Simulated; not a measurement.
# Ni2BiP2, r2SCAN: a self-consistent calculation at fixed positions

Program: an electronic-structure code (development build), plane waves with its own PAW datasets. The cell is a known structure type with other elements put in, then strained and with its atoms displaced. It was generated, and needn't be a real material.

## Input

Lengths are in Å, energies in eV and positions fractional. Keys for the starting density, mixing and convergence are left out.

```yaml
crystal:
  lattice:
    - [0.010021, 4.072212, 0.125624]
    - [3.98907, 0.010021, 0.134469]
    - [1.836885, 1.889155, -4.564342]
  atoms:
    - { symbol: Ni, position: [0.71715, 0.23253, 0.504424] }
    - { symbol: Ni, position: [0.2542, 0.737052, 0.494497] }
    - { symbol: Bi, position: [0.999463, 0.977255, 0.023307] }
    - { symbol: P, position: [0.37284, 0.412471, 0.254513] }
    - { symbol: P, position: [0.626172, 0.616935, 0.761279] }
kpoints:
  mp_grid: { grid: [5, 5, 4], shift: [0.0, 0.0, 0.0] }
magnetization:
  spin_polarized: false
scf:
  occupations: { method: fermi_dirac }
  lower_state_search: "off"
hamiltonian:
  pseudopotentials: { kind: paw }
  xc: r2scan
basis:
  ecutwfc: 500
```

## Result

- Free energy: -25620.0406 eV per cell, -5124.0081 eV per atom (its zero depends on the PAW datasets)
- Energy extrapolated to zero smearing: -25619.9983 eV per cell
- Valence electrons: 61
- k-points at the start of the run: 51
- Spin: not polarised

Electrons near each atom are the smooth valence density's integral over a sphere (radii in Å: Ni 1.38, Bi 1.40, P 1.39). The spheres may overlap, only waves up to 11 Å⁻¹ are summed, and the values aren't ionic charges.

| Atom | Electrons |
|---|---|
| Ni 1 | 17.93 |
| Ni 2 | 18.05 |
| Bi 3 | 12.78 |
| P 4 | 5.13 |
| P 5 | 4.82 |

Long-wave Fourier components of the smooth valence density, as its integral over the cell times exp(-iG·r), in electrons:

| h k l | d, Å | Re | Im |
|---|---|---|---|
| 0 0 1 | 4.679 | -20.7 | -1.74 |
| 1 0 0 | 3.818 | 2.55 | -0.29 |
| 0 1 0 | 3.757 | 5.81 | 1.79 |
| 1 0 1 | 3.646 | 8.22 | -0.93 |
| 0 1 1 | 3.577 | 6.85 | 0.43 |
| 1 1 1 | 2.847 | -15.6 | -5.49 |
| 1 -1 0 | 2.842 | -16.1 | -0.56 |
| 1 0 -1 | 2.554 | 11.8 | 1.38 |
| 0 1 -1 | 2.541 | 6.39 | 1.68 |
| 1 1 0 | 2.539 | 31.0 | 5.52 |
| 1 -1 1 | 2.434 | 30.4 | -1.74 |
| 1 -1 -1 | 2.425 | 29.8 | -0.25 |
| 1 0 2 | 2.403 | 5.64 | -1.94 |
| 0 1 2 | 2.378 | 5.93 | -1.25 |

This state isn't known to be the ground state.
